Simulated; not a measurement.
# SnLu, r2SCAN: a self-consistent calculation at fixed positions

Program: an electronic-structure code (development build), plane waves with its own PAW datasets. The system is an isolated atom, molecule or cluster in a periodic box.

## Input

Lengths are in Å, energies in eV and positions fractional. Keys for the starting density, mixing and convergence are left out.

```yaml
crystal:
  lattice:
    - [15.853518, 0.0, 0.0]
    - [0.0, 11.9332, 0.0]
    - [0.0, 0.0, 11.808435]
  atoms:
    - { symbol: Sn, position: [0.846593, 0.077274, 0.743906] }
    - { symbol: Lu, position: [0.603049, 0.020183, 0.762108] }
kpoints:
  mp_grid: { grid: [1, 1, 1], shift: [0.0, 0.0, 0.0] }
magnetization:
  spin_polarized: false
scf:
  occupations: { method: gaussian, width: 0.0519 }
  lower_state_search: "off"
hamiltonian:
  pseudopotentials: { kind: paw }
  xc: r2scan
basis:
  ecutwfc: 500
```

## Result

- Free energy: -20775.0404 eV per cell, -10387.5202 eV per atom (its zero depends on the PAW datasets)
- Energy extrapolated to zero smearing: -20775.0171 eV per cell
- Valence electrons: 39
- k-points at the start of the run: 1
- Spin: not polarised

Electrons near each atom are the smooth valence density's integral over a sphere (radii in Å: Sn 1.40, Lu 1.40). The spheres may overlap, only waves up to 11 Å⁻¹ are summed, and the values aren't ionic charges.

| Atom | Electrons |
|---|---|
| Sn 1 | 11.97 |
| Lu 2 | 22.53 |

Long-wave Fourier components of the smooth valence density, as its integral over the cell times exp(-iG·r), in electrons:

| h k l | d, Å | Re | Im |
|---|---|---|---|
| 1 0 0 | 15.854 | -11.5 | 26.0 |
| 0 1 0 | 11.933 | 35.8 | -9.37 |
| 0 0 1 | 11.808 | 1.30 | 37.5 |
| 1 1 0 | 9.534 | -5.14 | 22.6 |
| 1 -1 0 | 9.534 | -18.8 | 24.8 |
| 1 0 1 | 9.470 | -26.7 | -10.5 |
| 1 0 -1 | 9.470 | 23.3 | 11.9 |
| 0 1 1 | 8.394 | 10.3 | 34.5 |
| 0 1 -1 | 8.394 | -7.68 | -34.4 |
| 2 0 0 | 7.927 | 1.80 | -10.3 |
| 1 1 1 | 7.418 | -23.4 | -4.06 |
| 1 1 -1 | 7.418 | 20.1 | 6.06 |
| 1 -1 1 | 7.418 | -25.5 | -17.8 |
| 1 -1 -1 | 7.418 | 22.4 | 18.6 |

This state isn't known to be the ground state.
